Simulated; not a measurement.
# Cl7Mn2Rb3, r2SCAN: a self-consistent calculation at fixed positions

Program: an electronic-structure code (development build), plane waves with its own PAW datasets. The cell matches entry 1541840 of the Crystallography Open Database, at 1.028 times its volume per atom.

## Input

Lengths are in Å, energies in eV and positions fractional. Keys for the starting density, mixing and convergence are left out.

```yaml
crystal:
  lattice:
    - [-2.54875924, 2.54875924, 13.1929835]
    - [2.54875924, -2.54875924, 13.1929835]
    - [2.54875924, 2.54875924, -13.1929835]
  atoms:
    - { symbol: Cl, position: [0.0, 0.0, 0.0] }
    - { symbol: Mn, position: [0.398, 0.398, 0.0] }
    - { symbol: Mn, position: [0.602, 0.602, 0.0] }
    - { symbol: Cl, position: [0.594, 0.094, 0.5] }
    - { symbol: Cl, position: [0.094, 0.594, 0.5] }
    - { symbol: Cl, position: [0.406, 0.906, 0.5] }
    - { symbol: Cl, position: [0.906, 0.406, 0.5] }
    - { symbol: Cl, position: [0.303, 0.303, 0.0] }
    - { symbol: Cl, position: [0.697, 0.697, 0.0] }
    - { symbol: Rb, position: [0.5, 0.5, 0.0] }
    - { symbol: Rb, position: [0.18, 0.18, 0.0] }
    - { symbol: Rb, position: [0.82, 0.82, 0.0] }
kpoints:
  mp_grid: { grid: [4, 4, 5], shift: [0.5, 0.5, 0.0] }
magnetization:
  spin_polarized: false
scf:
  occupations: { method: fermi_dirac }
  lower_state_search: "off"
hamiltonian:
  pseudopotentials: { kind: paw }
  xc: r2scan
basis:
  ecutwfc: 500
```

## Result

- Free energy: -25238.3703 eV per cell, -2103.1975 eV per atom (its zero depends on the PAW datasets)
- Energy extrapolated to zero smearing: -25238.1671 eV per cell
- Valence electrons: 106
- k-points at the start of the run: 26
- Spin: not polarised

Electrons near each atom are the smooth valence density's integral over a sphere (radii in Å: Cl 1.28, Mn 1.40, Rb 1.40). The spheres may overlap, only waves up to 11 Å⁻¹ are summed, and the values aren't ionic charges.

| Atom | Electrons |
|---|---|
| Cl 1 | 6.14 |
| Mn 2 | 13.95 |
| Mn 3 | 13.95 |
| Cl 4 | 6.20 |
| Cl 5 | 6.20 |
| Cl 6 | 6.20 |
| Cl 7 | 6.20 |
| Cl 8 | 6.20 |
| Cl 9 | 6.20 |
| Rb 10 | 7.48 |
| Rb 11 | 7.45 |
| Rb 12 | 7.45 |

Long-wave Fourier components of the smooth valence density, as its integral over the cell times exp(-iG·r), in electrons:

| h k l | d, Å | Re | Im |
|---|---|---|---|
| 1 1 -1 | 13.193 | 12.5 | 0.00 |
| 2 2 -2 | 6.596 | -26.5 | 0.00 |
| 0 1 0 | 5.005 | -19.1 | 0.00 |
| 0 1 -1 | 5.005 | -19.1 | 0.00 |
| 1 0 0 | 5.005 | -19.1 | 0.00 |
| 1 0 -1 | 5.005 | -19.1 | 0.00 |
| 1 2 -1 | 4.410 | 5.01 | 0.00 |
| 1 2 -2 | 4.410 | 5.01 | 0.00 |
| 2 1 -1 | 4.410 | 5.01 | 0.00 |
| 2 1 -2 | 4.410 | 5.01 | 0.00 |
| 3 3 -3 | 4.398 | -11.5 | 0.00 |
| 2 3 -2 | 3.666 | 21.6 | 0.00 |
| 3 2 -2 | 3.666 | 21.6 | 0.00 |
| 2 3 -3 | 3.666 | 21.6 | 0.00 |

This state isn't known to be the ground state.
